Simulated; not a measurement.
# Al2S4Hg, PBE: a self-consistent calculation at fixed positions

Program: an electronic-structure code (development build), plane waves with its own PAW datasets. The cell is a crystal's, with a point defect. It was generated, and needn't be a real material.

## Input

Lengths are in Å, energies in eV and positions fractional. Keys for the starting density, mixing and convergence are left out.

```yaml
crystal:
  lattice:
    - [0.121231, 5.359393, 0.12854]
    - [5.398821, 0.121231, 0.114477]
    - [2.652328, 2.619384, -5.049492]
  atoms:
    - { symbol: Al, position: [0.758554, 0.252589, 0.497666] }
    - { symbol: S, position: [0.991168, 0.996141, 0.00093] }
    - { symbol: Hg, position: [0.390551, 0.414402, 0.73849] }
    - { symbol: S, position: [0.579254, 0.104501, 0.282566] }
    - { symbol: S, position: [0.874648, 0.875406, 0.699382] }
    - { symbol: S, position: [0.148403, 0.610857, 0.269383] }
    - { symbol: Al, position: [0.525719, 0.508432, 0.980854] }
kpoints:
  mp_grid: { grid: [4, 4, 4], shift: [0.5, 0.5, 0.0] }
magnetization:
  spin_polarized: false
scf:
  occupations: { method: fermi_dirac, width: 0.0157 }
  lower_state_search: "off"
hamiltonian:
  pseudopotentials: { kind: paw }
  xc: pbe
basis:
  ecutwfc: 420
```

## Result

- Free energy: -18495.9991 eV per cell, -2642.2856 eV per atom (its zero depends on the PAW datasets)
- Energy extrapolated to zero smearing: -18495.9979 eV per cell
- Valence electrons: 50
- k-points at the start of the run: 32
- Spin: not polarised

Electrons near each atom are the smooth valence density's integral over a sphere (radii in Å: Al 1.40, S 1.32, Hg 1.40). The spheres may overlap, only waves up to 11 Å⁻¹ are summed, and the values aren't ionic charges.

| Atom | Electrons |
|---|---|
| Al 1 | 2.56 |
| S 2 | 5.15 |
| Hg 3 | 18.86 |
| S 4 | 5.31 |
| S 5 | 5.44 |
| S 6 | 5.29 |
| Al 7 | 2.71 |

Long-wave Fourier components of the smooth valence density, as its integral over the cell times exp(-iG·r), in electrons:

| h k l | d, Å | Re | Im |
|---|---|---|---|
| 0 0 1 | 5.163 | 0.31 | 12.3 |
| 0 1 0 | 4.861 | -8.07 | -6.51 |
| 1 0 0 | 4.843 | -7.97 | -6.75 |
| 0 1 1 | 4.702 | 8.08 | -9.76 |
| 1 0 1 | 4.664 | 8.99 | -9.91 |
| 1 1 1 | 3.884 | -6.99 | 3.24 |
| 1 -1 0 | 3.718 | 14.5 | 2.45 |
| 1 1 0 | 3.201 | 7.50 | 20.9 |
| 1 -1 -1 | 3.023 | 4.30 | -20.1 |
| 1 1 2 | 3.014 | 1.73 | -19.2 |
| 1 -1 1 | 3.011 | 1.02 | 20.1 |
| 1 0 -1 | 2.958 | -2.62 | 6.94 |
| 0 1 -1 | 2.956 | -2.58 | 9.34 |
| 0 1 2 | 2.849 | 11.1 | 4.88 |

This state isn't known to be the ground state.
